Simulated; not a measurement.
# OHF, a composed functional: a self-consistent calculation at fixed positions

Program: an electronic-structure code (development build), plane waves with its own PAW datasets. The system is an isolated atom, molecule or cluster in a periodic box.

## Input

Lengths are in Å, energies in eV and positions fractional. Keys for the starting density, mixing and convergence are left out.

```yaml
crystal:
  lattice:
    - [10.939642, 0.0, 0.0]
    - [0.0, 11.92657, 0.0]
    - [0.0, 0.0, 11.891637]
  atoms:
    - { symbol: O, position: [0.512462762, 0.451448391, 0.532581811] }
    - { symbol: H, position: [0.487537238, 0.447193364, 0.448507055] }
    - { symbol: F, position: [0.504572674, 0.552806636, 0.551492945] }
kpoints:
  mp_grid: { grid: [1, 1, 1], shift: [0.0, 0.0, 0.0] }
magnetization:
  spin_polarized: false
scf:
  occupations: { method: fermi_dirac }
  lower_state_search: "off"
hamiltonian:
  pseudopotentials: { kind: paw }
  xc: { exchange: pbe, correlation: lyp }
basis:
  ecutwfc: 420
```

## Result

- Free energy: -1387.6554 eV per cell, -462.5518 eV per atom (its zero depends on the PAW datasets)
- Energy extrapolated to zero smearing: -1387.6554 eV per cell
- Valence electrons: 14
- k-points at the start of the run: 1
- Spin: not polarised

Electrons near each atom are the smooth valence density's integral over a sphere (radii in Å: O 0.95, H 0.66, F 0.96). The spheres may overlap, only waves up to 11 Å⁻¹ are summed, and the values aren't ionic charges.

| Atom | Electrons |
|---|---|
| O 1 | 6.17 |
| H 2 | 0.90 |
| F 3 | 7.06 |

Long-wave Fourier components of the smooth valence density, as its integral over the cell times exp(-iG·r), in electrons:

| h k l | d, Å | Re | Im |
|---|---|---|---|
| 0 1 0 | 11.927 | -13.0 | 0.19 |
| 0 0 1 | 11.892 | -13.2 | 3.23 |
| 1 0 0 | 10.940 | -13.6 | 0.62 |
| 0 1 1 | 8.421 | 11.8 | -3.12 |
| 0 1 -1 | 8.421 | 12.6 | 2.87 |
| 1 1 0 | 8.062 | 12.7 | -0.79 |
| 1 -1 0 | 8.062 | 12.5 | -0.38 |
| 1 0 1 | 8.051 | 12.6 | -3.74 |
| 1 0 -1 | 8.051 | 13.0 | 2.55 |
| 1 1 1 | 6.673 | -11.4 | 3.63 |
| 1 1 -1 | 6.673 | -12.5 | -2.23 |
| 1 -1 1 | 6.673 | -12.1 | 3.31 |
| 1 -1 -1 | 6.673 | -11.6 | -2.50 |
| 0 2 0 | 5.963 | 10.2 | -0.36 |

This state isn't known to be the ground state.
